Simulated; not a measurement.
# Ta2Se4Sn2, r2SCAN with spin-orbit coupling: a self-consistent calculation at fixed positions

Program: an electronic-structure code (development build), plane waves with its own PAW datasets. The cell is a known structure type with other elements put in, at an estimated volume. It was generated, and needn't be a real material.

## Input

Lengths are in Å, energies in eV and positions fractional. Keys for the starting density, mixing and convergence are left out.

```yaml
crystal:
  lattice:
    - [1.726549, 2.990466, 0.0]
    - [-1.726549, 2.990466, 0.0]
    - [0.0, 0.0, 18.211884]
  atoms:
    - { symbol: Ta, position: [0.3333, 0.3334, 0.25] }
    - { symbol: Ta, position: [0.6666, 0.6667, 0.75] }
    - { symbol: Se, position: [0.0, 0.0, 0.1606] }
    - { symbol: Se, position: [0.0, 0.0, 0.6606] }
    - { symbol: Se, position: [0.0, 0.0, 0.3394] }
    - { symbol: Se, position: [0.0, 0.0, 0.8394] }
    - { symbol: Sn, position: [0.0, 0.0, 0.0] }
    - { symbol: Sn, position: [0.0, 0.0, 0.5] }
kpoints:
  mp_grid: { grid: [6, 6, 1], shift: [0.0, 0.0, 0.0] }
magnetization:
  noncollinear: true
  spin_orbit: true
scf:
  occupations: { method: fermi_dirac }
hamiltonian:
  pseudopotentials: { kind: paw_fr }
  xc: r2scan
basis:
  ecutwfc: 500
```

## Result

- Free energy: -53802.6275 eV per cell, -6725.3284 eV per atom (its zero depends on the PAW datasets)
- Energy extrapolated to zero smearing: -53802.5786 eV per cell
- Valence electrons: 118
- k-points at the start of the run: 13
- Spin: spinor wavefunctions, with every site's spin moment under 0.01 μB

Electrons near each atom are the smooth valence density's integral over a sphere (radii in Å: Ta 1.40, Se 1.40, Sn 1.40). The spheres may overlap, only waves up to 11 Å⁻¹ are summed, and the values aren't ionic charges.

| Atom | Electrons |
|---|---|
| Ta 1 | 11.32 |
| Ta 2 | 11.32 |
| Se 3 | 15.26 |
| Se 4 | 15.26 |
| Se 5 | 15.26 |
| Se 6 | 15.26 |
| Sn 7 | 12.03 |
| Sn 8 | 12.03 |

Long-wave Fourier components of the smooth valence density, as the integral over the cell of the density times exp(-iG·r), in electrons:

| h k l | d, Å | Re | Im |
|---|---|---|---|
| 0 0 2 | 9.106 | -24.2 | 0.00 |
| 0 0 4 | 4.553 | 6.78 | 0.00 |
| 0 0 6 | 3.035 | 46.2 | 0.00 |
| 0 1 0 | 2.990 | 53.1 | 0.00 |
| 1 0 0 | 2.990 | 53.1 | 0.00 |
| 1 1 0 | 2.990 | 53.1 | 0.00 |
| 0 1 1 | 2.951 | -11.1 | 0.00 |
| 0 1 -1 | 2.951 | 11.1 | 0.00 |
| 1 0 1 | 2.951 | -11.1 | 0.00 |
| 1 0 -1 | 2.951 | 11.1 | 0.00 |
| 1 1 1 | 2.951 | 11.1 | 0.00 |
| 1 1 -1 | 2.951 | -11.1 | 0.00 |
| 0 1 2 | 2.841 | 3.33 | 0.00 |
| 0 1 -2 | 2.841 | 3.33 | 0.00 |

This state isn't known to be the ground state.
